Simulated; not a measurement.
# NiCl2, PBE0: a self-consistent calculation at fixed positions

Program: an electronic-structure code (development build), plane waves with its own PAW datasets. The cell is a known structure type with other elements put in, at an estimated volume. It was generated, and needn't be a real material.

## Input

Lengths are in Å, energies in eV and positions fractional. Keys for the starting density, mixing and convergence are left out.

```yaml
crystal:
  lattice:
    - [3.537399, 0.0, 0.0]
    - [-1.768699, 3.063483, 0.0]
    - [-1.768699, 1.021161, 5.808381]
  atoms:
    - { symbol: Ni, position: [0.0, 0.0, 0.0] }
    - { symbol: Cl, position: [0.255, 0.745, 0.765] }
    - { symbol: Cl, position: [0.745, 0.255, 0.235] }
kpoints:
  mp_grid: { grid: [4, 4, 2], shift: [0, 0, 0] }
magnetization:
  spin_polarized: false
scf:
  occupations: { method: fermi_dirac, width: 0.1002 }
hamiltonian:
  pseudopotentials: { kind: paw }
  xc: pbe0
basis:
  ecutwfc: 420
```

## Result

The hybrid ran on the mesh above. Its free energy and density were then corrected to a 6×6×3 mesh, by adding the change that a PBE run showed between the two meshes.

- Free energy: -7999.8164 eV per cell, -2666.6055 eV per atom (its zero depends on the PAW datasets)
- Valence electrons: 32
- k-points at the start of the run: 14
- Spin: not polarised

Electrons near each atom are the smooth valence density's integral over a sphere (radii in Å: Ni 1.38, Cl 1.28). The spheres may overlap, only waves up to 11 Å⁻¹ are summed, and the values aren't ionic charges.

| Atom | Electrons |
|---|---|
| Ni 1 | 17.21 |
| Cl 2 | 6.22 |
| Cl 3 | 6.22 |

Long-wave Fourier components of the smooth valence density, as its integral over the cell times exp(-iG·r), in electrons:

| h k l | d, Å | Re | Im |
|---|---|---|---|
| 0 0 1 | 5.808 | 17.5 | 0.00 |
| 0 1 0 | 3.017 | 13.3 | 0.00 |
| 1 0 0 | 3.017 | 13.3 | 0.00 |
| 1 -1 -1 | 3.017 | 13.3 | 0.00 |
| 0 0 2 | 2.904 | 6.82 | 0.00 |
| 0 1 1 | 2.890 | 6.66 | 0.00 |
| 1 0 -1 | 2.890 | 6.66 | 0.00 |
| 1 -1 0 | 2.890 | 6.66 | 0.00 |
| 0 1 -1 | 2.506 | 17.2 | 0.00 |
| 1 0 1 | 2.506 | 17.2 | 0.00 |
| 1 -1 -2 | 2.506 | 17.5 | 0.00 |
| 0 1 2 | 2.301 | 10.9 | 0.00 |
| 1 0 -2 | 2.301 | 10.9 | 0.00 |
| 1 -1 1 | 2.301 | 10.9 | 0.00 |

This state isn't known to be the ground state.
